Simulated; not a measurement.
# TmB2Co3, PBE: a self-consistent calculation at fixed positions

Program: an electronic-structure code (development build), plane waves with its own PAW datasets. The cell matches entry 1510625 of the Crystallography Open Database, at 0.995 times its volume per atom.

## Input

Lengths are in Å, energies in eV and positions fractional. Keys for the starting density, mixing and convergence are left out.

```yaml
crystal:
  lattice:
    - [2.490921, 4.3144, 0.0]
    - [-2.490921, 4.3144, 0.0]
    - [0.0, 0.0, 3.013461]
  atoms:
    - { symbol: Tm, position: [0.0, 0.0, 0.0] }
    - { symbol: B, position: [0.3333, 0.3334, 0.0] }
    - { symbol: B, position: [0.6666, 0.6667, 0.0] }
    - { symbol: Co, position: [0.5, 0.5, 0.5] }
    - { symbol: Co, position: [0.5, 0.0, 0.5] }
    - { symbol: Co, position: [0.0, 0.5, 0.5] }
kpoints:
  mp_grid: { grid: [4, 4, 6], shift: [0.0, 0.0, 0.5] }
magnetization:
  spin_polarized: false
scf:
  occupations: { method: fermi_dirac }
  lower_state_search: "off"
hamiltonian:
  pseudopotentials: { kind: paw }
  xc: pbe
basis:
  ecutwfc: 420
```

## Result

- Free energy: -28604.1573 eV per cell, -4767.3595 eV per atom (its zero depends on the PAW datasets)
- Energy extrapolated to zero smearing: -28603.9105 eV per cell
- Valence electrons: 80
- k-points at the start of the run: 21
- Spin: not polarised

Electrons near each atom are the smooth valence density's integral over a sphere (radii in Å: Tm 1.40, B 1.15, Co 1.39). The spheres may overlap, only waves up to 11 Å⁻¹ are summed, and the values aren't ionic charges.

| Atom | Electrons |
|---|---|
| Tm 1 | 20.97 |
| B 2 | 3.04 |
| B 3 | 3.04 |
| Co 4 | 17.37 |
| Co 5 | 17.37 |
| Co 6 | 17.37 |

Long-wave Fourier components of the smooth valence density, as its integral over the cell times exp(-iG·r), in electrons:

| h k l | d, Å | Re | Im |
|---|---|---|---|
| 0 1 0 | 4.314 | 2.07 | 0.00 |
| 1 0 0 | 4.314 | 2.07 | 0.00 |
| 1 1 0 | 4.314 | 2.07 | 0.00 |
| 0 0 1 | 3.014 | -19.4 | 0.00 |
| 1 -1 0 | 2.491 | 4.44 | 0.00 |
| 1 2 0 | 2.491 | 4.44 | 0.00 |
| 2 1 0 | 2.491 | 4.44 | 0.00 |
| 0 1 1 | 2.470 | 24.2 | 0.00 |
| 0 1 -1 | 2.470 | 24.2 | 0.00 |
| 1 0 1 | 2.470 | 24.2 | 0.00 |
| 1 0 -1 | 2.470 | 24.2 | 0.00 |
| 1 1 1 | 2.470 | 24.2 | 0.00 |
| 1 1 -1 | 2.470 | 24.2 | 0.00 |
| 0 2 0 | 2.157 | 42.2 | 0.00 |

This state isn't known to be the ground state.
